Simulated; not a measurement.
# PNF, r2SCAN: a self-consistent calculation at fixed positions

Program: an electronic-structure code (development build), plane waves with its own PAW datasets. The system is an isolated atom, molecule or cluster in a periodic box.

## Input

Lengths are in Å, energies in eV and positions fractional. Keys for the starting density, mixing and convergence are left out.

```yaml
crystal:
  lattice:
    - [10.347235, 0.0, 0.0]
    - [0.0, 11.559201, 0.0]
    - [0.0, 0.0, 12.580631]
  atoms:
    - { symbol: P, position: [0.503279926, 0.497340362, 0.49674141] }
    - { symbol: "N", position: [0.476746166, 0.426759993, 0.392111039] }
    - { symbol: F, position: [0.523253834, 0.573240007, 0.607888961] }
kpoints:
  mp_grid: { grid: [1, 1, 1], shift: [0.0, 0.0, 0.0] }
magnetization:
  spin_polarized: false
scf:
  occupations: { method: gaussian, width: 0.1695 }
  lower_state_search: "off"
hamiltonian:
  pseudopotentials: { kind: paw }
  xc: r2scan
total_charge: 1
basis:
  ecutwfc: 500
```

## Result

- Free energy: -1940.9376 eV per cell, -646.9792 eV per atom (its zero depends on the PAW datasets)
- Energy extrapolated to zero smearing: -1940.9376 eV per cell
- Valence electrons: 16
- k-points at the start of the run: 1
- Spin: not polarised

Electrons near each atom are the smooth valence density's integral over a sphere (radii in Å: P 1.39, N 1.02, F 0.96). The spheres may overlap, only waves up to 11 Å⁻¹ are summed, and the values aren't ionic charges.

| Atom | Electrons |
|---|---|
| P 1 | 5.47 |
| N 2 | 4.52 |
| F 3 | 6.62 |

Long-wave Fourier components of the smooth valence density, as its integral over the cell times exp(-iG·r), in electrons:

| h k l | d, Å | Re | Im |
|---|---|---|---|
| 0 0 1 | 12.581 | -13.0 | 1.13 |
| 0 1 0 | 11.559 | -14.3 | 0.80 |
| 1 0 0 | 10.347 | -15.2 | 0.37 |
| 0 1 1 | 8.512 | 8.45 | -1.59 |
| 0 1 -1 | 8.512 | 14.8 | 0.41 |
| 1 0 1 | 7.992 | 11.3 | -1.43 |
| 1 0 -1 | 7.992 | 13.4 | 0.85 |
| 1 1 0 | 7.710 | 12.8 | -1.14 |
| 1 -1 0 | 7.710 | 14.3 | 0.48 |
| 1 1 1 | 6.574 | -6.54 | 1.78 |
| 1 1 -1 | 6.574 | -14.4 | -0.06 |
| 1 -1 1 | 6.574 | -13.7 | 0.77 |
| 1 -1 -1 | 6.574 | -9.44 | -1.45 |
| 0 0 2 | 6.290 | 5.68 | -1.73 |

This state isn't known to be the ground state.
